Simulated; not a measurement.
# YCd, PBE: a self-consistent calculation at fixed positions

Program: an electronic-structure code (development build), plane waves with its own PAW datasets. The cell is a known structure type with other elements put in, at an estimated volume. It was generated, and needn't be a real material.

## Input

Lengths are in Å, energies in eV and positions fractional. Keys for the starting density, mixing and convergence are left out.

```yaml
crystal:
  lattice:
    - [3.678646, 0.0, 0.0]
    - [0.0, 3.678646, 0.0]
    - [0.0, 0.0, 3.678646]
  atoms:
    - { symbol: "Y", position: [0.5, 0.5, 0.5] }
    - { symbol: Cd, position: [0.0, 0.0, 0.0] }
kpoints:
  mp_grid: { grid: [5, 5, 5], shift: [0.0, 0.0, 0.0] }
magnetization:
  spin_polarized: false
scf:
  occupations: { method: fermi_dirac }
  lower_state_search: "off"
hamiltonian:
  pseudopotentials: { kind: paw }
  xc: pbe
basis:
  ecutwfc: 420
```

## Result

- Free energy: -12103.8314 eV per cell, -6051.9157 eV per atom (its zero depends on the PAW datasets)
- Energy extrapolated to zero smearing: -12103.7898 eV per cell
- Valence electrons: 31
- k-points at the start of the run: 10
- Spin: not polarised

Electrons near each atom are the smooth valence density's integral over a sphere (radii in Å: Y 1.40, Cd 1.40). The spheres may overlap, only waves up to 11 Å⁻¹ are summed, and the values aren't ionic charges.

| Atom | Electrons |
|---|---|
| Y 1 | 8.85 |
| Cd 2 | 18.87 |

Long-wave Fourier components of the smooth valence density, as its integral over the cell times exp(-iG·r), in electrons:

| h k l | d, Å | Re | Im |
|---|---|---|---|
| 0 0 1 | 3.679 | 8.78 | 0.00 |
| 0 1 0 | 3.679 | 8.78 | 0.00 |
| 1 0 0 | 3.679 | 8.78 | 0.00 |
| 0 1 1 | 2.601 | 16.4 | 0.00 |
| 0 1 -1 | 2.601 | 16.4 | 0.00 |
| 1 0 1 | 2.601 | 16.4 | 0.00 |
| 1 0 -1 | 2.601 | 16.4 | 0.00 |
| 1 1 0 | 2.601 | 16.4 | 0.00 |
| 1 -1 0 | 2.601 | 16.4 | 0.00 |
| 1 1 1 | 2.124 | 6.57 | 0.00 |
| 1 1 -1 | 2.124 | 6.57 | 0.00 |
| 1 -1 1 | 2.124 | 6.57 | 0.00 |
| 1 -1 -1 | 2.124 | 6.57 | 0.00 |
| 0 0 2 | 1.839 | 10.6 | 0.00 |

This state isn't known to be the ground state.
